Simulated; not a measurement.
# LiCs2F6Ga, a composed functional: a self-consistent calculation at fixed positions

Program: an electronic-structure code (development build), plane waves with its own PAW datasets. The cell is strained, with displaced atoms. It was generated, and needn't be a real material.

## Input

Lengths are in Å, energies in eV and positions fractional. Keys for the starting density, mixing and convergence are left out.

```yaml
crystal:
  lattice:
    - [3.131313, 5.560456, -0.092414]
    - [-3.053337, 5.515437, -0.014429]
    - [-0.063471, -0.050205, 4.967128]
  atoms:
    - { symbol: Li, position: [0.003, 0.004975, 0.48499] }
    - { symbol: Cs, position: [0.336744, 0.323531, 0.240959] }
    - { symbol: Cs, position: [0.66444, 0.663154, 0.744664] }
    - { symbol: F, position: [0.128087, 0.155993, 0.74547] }
    - { symbol: F, position: [0.724895, 0.125261, 0.773282] }
    - { symbol: F, position: [0.157429, 0.714561, 0.747162] }
    - { symbol: F, position: [0.274371, 0.843808, 0.242554] }
    - { symbol: F, position: [0.839676, 0.884351, 0.254549] }
    - { symbol: F, position: [0.864684, 0.286118, 0.243682] }
    - { symbol: Ga, position: [0.005254, 0.993911, 0.992773] }
kpoints:
  mp_grid: { grid: [4, 4, 4], shift: [0.5, 0.0, 0.5] }
magnetization:
  spin_polarized: false
scf:
  occupations: { method: cold, width: 0.0236 }
  lower_state_search: "off"
hamiltonian:
  pseudopotentials: { kind: paw }
  xc:
    exchange: { pbe: { weight: 1.0, kappa: 1.151, mu: 0.1275 } }
    correlation: lda
basis:
  ecutwfc: 420
```

## Result

- Free energy: -20136.8183 eV per cell, -2013.6818 eV per atom (its zero depends on the PAW datasets)
- Energy extrapolated to zero smearing: -20136.8183 eV per cell
- Valence electrons: 76
- k-points at the start of the run: 32
- Spin: not polarised

Electrons near each atom are the smooth valence density's integral over a sphere (radii in Å: Li 1.40, Cs 1.40, F 0.96, Ga 1.40). The spheres may overlap, only waves up to 11 Å⁻¹ are summed, and the values aren't ionic charges.

| Atom | Electrons |
|---|---|
| Li 1 | 3.98 |
| Cs 2 | 6.72 |
| Cs 3 | 6.71 |
| F 4 | 6.72 |
| F 5 | 6.74 |
| F 6 | 6.72 |
| F 7 | 6.74 |
| F 8 | 6.72 |
| F 9 | 6.72 |
| Ga 10 | 12.89 |

Long-wave Fourier components of the smooth valence density, as its integral over the cell times exp(-iG·r), in electrons:

| h k l | d, Å | Re | Im |
|---|---|---|---|
| 1 1 0 | 5.537 | 22.0 | 0.04 |
| 1 0 0 | 5.431 | 21.2 | -0.10 |
| 0 1 0 | 5.367 | 21.5 | -0.19 |
| 0 0 1 | 4.965 | 9.65 | 0.20 |
| 1 1 -1 | 3.733 | 7.41 | 0.77 |
| 1 0 -1 | 3.724 | 7.46 | -0.30 |
| 0 1 1 | 3.667 | 7.25 | -0.93 |
| 1 1 1 | 3.661 | 9.47 | 0.68 |
| 0 1 -1 | 3.622 | 8.95 | -0.28 |
| 1 0 1 | 3.608 | 7.39 | 0.77 |
| 2 1 0 | 3.189 | 9.50 | -3.50 |
| 1 2 0 | 3.150 | 8.95 | 5.22 |
| 1 -1 0 | 3.091 | 8.41 | 3.25 |
| 2 2 0 | 2.768 | -5.00 | 0.25 |

This state isn't known to be the ground state.
